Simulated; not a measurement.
# SeH2, r2SCAN: a self-consistent calculation at fixed positions

Program: an electronic-structure code (development build), plane waves with its own PAW datasets. The system is an isolated atom, molecule or cluster in a periodic box.

## Input

Lengths are in Å, energies in eV and positions fractional. Keys for the starting density, mixing and convergence are left out.

```yaml
crystal:
  lattice:
    - [9.473502, 0.0, 0.0]
    - [0.0, 9.7463, 0.0]
    - [0.0, 0.0, 9.018177]
  atoms:
    - { symbol: Se, position: [0.570981166, 0.431705151, 0.493995621] }
    - { symbol: H, position: [0.560228577, 0.582989368, 0.450679841] }
    - { symbol: H, position: [0.429018834, 0.417010632, 0.549320159] }
kpoints:
  mp_grid: { grid: [1, 1, 1], shift: [0.0, 0.0, 0.0] }
magnetization:
  spin_polarized: false
scf:
  occupations: { method: fermi_dirac }
  lower_state_search: "off"
hamiltonian:
  pseudopotentials: { kind: paw }
  xc: r2scan
basis:
  ecutwfc: 500
```

## Result

- Free energy: -5509.7767 eV per cell, -1836.5922 eV per atom (its zero depends on the PAW datasets)
- Energy extrapolated to zero smearing: -5509.7767 eV per cell
- Valence electrons: 18
- k-points at the start of the run: 1
- Spin: not polarised

Electrons near each atom are the smooth valence density's integral over a sphere (radii in Å: Se 1.40, H 0.66). The spheres may overlap, only waves up to 11 Å⁻¹ are summed, and the values aren't ionic charges.

| Atom | Electrons |
|---|---|
| Se 1 | 15.26 |
| H 2 | 0.65 |
| H 3 | 0.72 |

Long-wave Fourier components of the smooth valence density, as its integral over the cell times exp(-iG·r), in electrons:

| h k l | d, Å | Re | Im |
|---|---|---|---|
| 0 1 0 | 9.746 | -15.6 | -6.43 |
| 1 0 0 | 9.473 | -15.5 | 6.59 |
| 0 0 1 | 9.018 | -16.9 | -0.58 |
| 1 1 0 | 6.793 | 15.8 | -0.22 |
| 1 -1 0 | 6.793 | 11.2 | -11.3 |
| 0 1 1 | 6.619 | 14.7 | 6.56 |
| 0 1 -1 | 6.619 | 14.8 | 5.61 |
| 1 0 1 | 6.532 | 15.0 | -5.71 |
| 1 0 -1 | 6.532 | 14.3 | -6.78 |
| 1 1 1 | 5.426 | -15.3 | -0.34 |
| 1 1 -1 | 5.426 | -14.7 | 0.76 |
| 1 -1 1 | 5.426 | -10.9 | 10.4 |
| 1 -1 -1 | 5.426 | -10.2 | 11.1 |
| 0 2 0 | 4.873 | 9.79 | 10.4 |

This state isn't known to be the ground state.
